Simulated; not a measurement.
# In2N2Ho6Dy2Pb6, PBE: a self-consistent calculation at fixed positions

Program: an electronic-structure code (development build), plane waves with its own PAW datasets. The cell is a stack of two films. It was generated, and needn't be a real material.

## Input

Lengths are in Å, energies in eV and positions fractional. Keys for the starting density, mixing and convergence are left out.

```yaml
crystal:
  lattice:
    - [4.60804, -0.019061, 0.105316]
    - [-0.019061, 4.622029, -0.008404]
    - [0.432321, -0.034499, 19.340156]
  atoms:
    - { symbol: In, position: [0.192449, 0.223789, 0.175024] }
    - { symbol: In, position: [0.083569, 0.173931, 0.415111] }
    - { symbol: "N", position: [0.610504, 0.670339, 0.055368] }
    - { symbol: "N", position: [0.651188, 0.730745, 0.298123] }
    - { symbol: Ho, position: [0.147298, 0.686394, 0.065632] }
    - { symbol: Ho, position: [0.116782, 0.704707, 0.287806] }
    - { symbol: Ho, position: [0.626245, 0.214696, 0.058593] }
    - { symbol: Ho, position: [0.626711, 0.216107, 0.289667] }
    - { symbol: Ho, position: [0.61007, 0.682552, 0.178268] }
    - { symbol: Ho, position: [0.644293, 0.703308, 0.412717] }
    - { symbol: Dy, position: [0.556371, 0.09383, 0.683919] }
    - { symbol: Dy, position: [0.514531, 0.045143, 0.90581] }
    - { symbol: Pb, position: [0.06748, 0.513159, 0.655976] }
    - { symbol: Pb, position: [0.02513, 0.543752, 0.913463] }
    - { symbol: Pb, position: [0.565525, 0.532479, 0.538824] }
    - { symbol: Pb, position: [0.519302, 0.522497, 0.794605] }
    - { symbol: Pb, position: [0.047467, 0.042302, 0.53372] }
    - { symbol: Pb, position: [0.022804, 0.036994, 0.795073] }
kpoints:
  mp_grid: { grid: [4, 4, 1], shift: [0.0, 0.0, 0.0] }
magnetization:
  spin_polarized: false
scf:
  occupations: { method: fermi_dirac }
  lower_state_search: "off"
hamiltonian:
  pseudopotentials: { kind: paw }
  xc: pbe
basis:
  ecutwfc: 420
```

## Result

- Free energy: -172511.9847 eV per cell, -9583.9992 eV per atom (its zero depends on the PAW datasets)
- Energy extrapolated to zero smearing: -172509.4659 eV per cell
- Valence electrons: 286
- k-points at the start of the run: 10
- Spin: not polarised

Electrons near each atom are the smooth valence density's integral over a sphere (radii in Å: In 1.40, N 1.02, Ho 1.40, Dy 1.40, Pb 1.40). The spheres may overlap, only waves up to 11 Å⁻¹ are summed, and the values aren't ionic charges.

| Atom | Electrons |
|---|---|
| In 1 | 11.78 |
| In 2 | 11.81 |
| N 3 | 4.90 |
| N 4 | 5.00 |
| Ho 5 | 19.23 |
| Ho 6 | 19.25 |
| Ho 7 | 19.25 |
| Ho 8 | 19.20 |
| Ho 9 | 19.25 |
| Ho 10 | 19.26 |
| Dy 11 | 17.99 |
| Dy 12 | 17.99 |
| Pb 13 | 12.12 |
| Pb 14 | 12.16 |
| Pb 15 | 12.20 |
| Pb 16 | 12.19 |
| Pb 17 | 12.26 |
| Pb 18 | 12.19 |

Long-wave Fourier components of the smooth valence density, as its integral over the cell times exp(-iG·r), in electrons:

| h k l | d, Å | Re | Im |
|---|---|---|---|
| 0 0 1 | 19.325 | 11.0 | -29.6 |
| 0 0 2 | 9.663 | -15.0 | -1.32 |
| 0 0 3 | 6.442 | 5.42 | -6.63 |
| 0 0 4 | 4.831 | -5.23 | -14.2 |
| 0 1 0 | 4.622 | -4.52 | 8.43 |
| 1 0 0 | 4.604 | -28.8 | 17.2 |
| 1 0 1 | 4.525 | -2.91 | -4.76 |
| 0 1 -1 | 4.498 | -25.3 | -15.3 |
| 0 1 1 | 4.492 | 22.1 | 14.7 |
| 1 0 -1 | 4.434 | -18.7 | -10.6 |
| 1 0 2 | 4.231 | -0.01 | 3.58 |
| 0 1 -2 | 4.175 | 3.25 | -9.48 |
| 0 1 2 | 4.164 | -7.31 | 14.6 |
| 1 0 -2 | 4.086 | 15.7 | -4.23 |

This state isn't known to be the ground state.
